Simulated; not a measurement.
# Al4Cd2S8, PBE: a self-consistent calculation at fixed positions

Program: an electronic-structure code (development build), plane waves with its own PAW datasets. The cell is disordered. It was generated, and needn't be a real material.

## Input

Lengths are in Å, energies in eV and positions fractional. Keys for the starting density, mixing and convergence are left out.

```yaml
crystal:
  lattice:
    - [6.601166, -1.143834, -0.364813]
    - [-0.548647, 5.964811, 1.077108]
    - [0.126823, 0.850046, 7.576355]
  atoms:
    - { symbol: Al, position: [0.553621, 0.587766, 0.345206] }
    - { symbol: Al, position: [0.799855, 0.916928, 0.513146] }
    - { symbol: Al, position: [0.374335, 0.755627, 0.592975] }
    - { symbol: Al, position: [0.902253, 0.233511, 0.742694] }
    - { symbol: Cd, position: [0.068365, 0.816596, 0.833411] }
    - { symbol: Cd, position: [0.008284, 0.617253, 0.378354] }
    - { symbol: S, position: [0.677753, 0.466251, 0.862829] }
    - { symbol: S, position: [0.29197, 0.300737, 0.688285] }
    - { symbol: S, position: [0.567906, 0.183277, 0.574218] }
    - { symbol: S, position: [0.834011, 0.266646, 0.193707] }
    - { symbol: S, position: [0.450835, 0.225707, 0.151824] }
    - { symbol: S, position: [0.447902, 0.754693, 0.002196] }
    - { symbol: S, position: [0.156331, 0.376, 0.989771] }
    - { symbol: S, position: [0.196454, 0.109337, 0.41826] }
kpoints:
  mp_grid: { grid: [3, 3, 3], shift: [0.0, 0.5, 0.0] }
magnetization:
  spin_polarized: false
scf:
  occupations: { method: fermi_dirac }
  lower_state_search: "off"
hamiltonian:
  pseudopotentials: { kind: paw }
  xc: pbe
basis:
  ecutwfc: 420
```

## Result

- Free energy: -25871.0734 eV per cell, -1847.9338 eV per atom (its zero depends on the PAW datasets)
- Energy extrapolated to zero smearing: -25870.9520 eV per cell
- Valence electrons: 100
- k-points at the start of the run: 14
- Spin: not polarised

Electrons near each atom are the smooth valence density's integral over a sphere (radii in Å: Al 1.40, Cd 1.40, S 1.32). The spheres may overlap, only waves up to 11 Å⁻¹ are summed, and the values aren't ionic charges.

| Atom | Electrons |
|---|---|
| Al 1 | 1.76 |
| Al 2 | 1.88 |
| Al 3 | 1.88 |
| Al 4 | 1.89 |
| Cd 5 | 18.64 |
| Cd 6 | 18.64 |
| S 7 | 5.08 |
| S 8 | 5.23 |
| S 9 | 5.33 |
| S 10 | 5.10 |
| S 11 | 5.06 |
| S 12 | 5.06 |
| S 13 | 5.12 |
| S 14 | 5.19 |

Long-wave Fourier components of the smooth valence density, as its integral over the cell times exp(-iG·r), in electrons:

| h k l | d, Å | Re | Im |
|---|---|---|---|
| 0 0 1 | 7.310 | -2.04 | 4.72 |
| 1 0 0 | 6.468 | 22.8 | -12.0 |
| 0 1 0 | 5.635 | -9.02 | 9.03 |
| 0 1 1 | 5.223 | -4.58 | 11.7 |
| 1 -1 0 | 4.932 | -10.7 | -27.1 |
| 1 0 1 | 4.893 | 0.92 | -2.08 |
| 1 0 -1 | 4.796 | -11.5 | -2.13 |
| 1 -1 -1 | 4.606 | -1.33 | -5.86 |
| 0 1 -1 | 3.961 | 9.21 | -8.08 |
| 1 1 0 | 3.788 | -0.72 | 17.3 |
| 1 -1 1 | 3.713 | 11.8 | 14.9 |
| 1 1 1 | 3.676 | 10.6 | 8.54 |
| 0 0 2 | 3.655 | -2.84 | 24.0 |
| 0 1 2 | 3.552 | -29.7 | -9.24 |

This state isn't known to be the ground state.
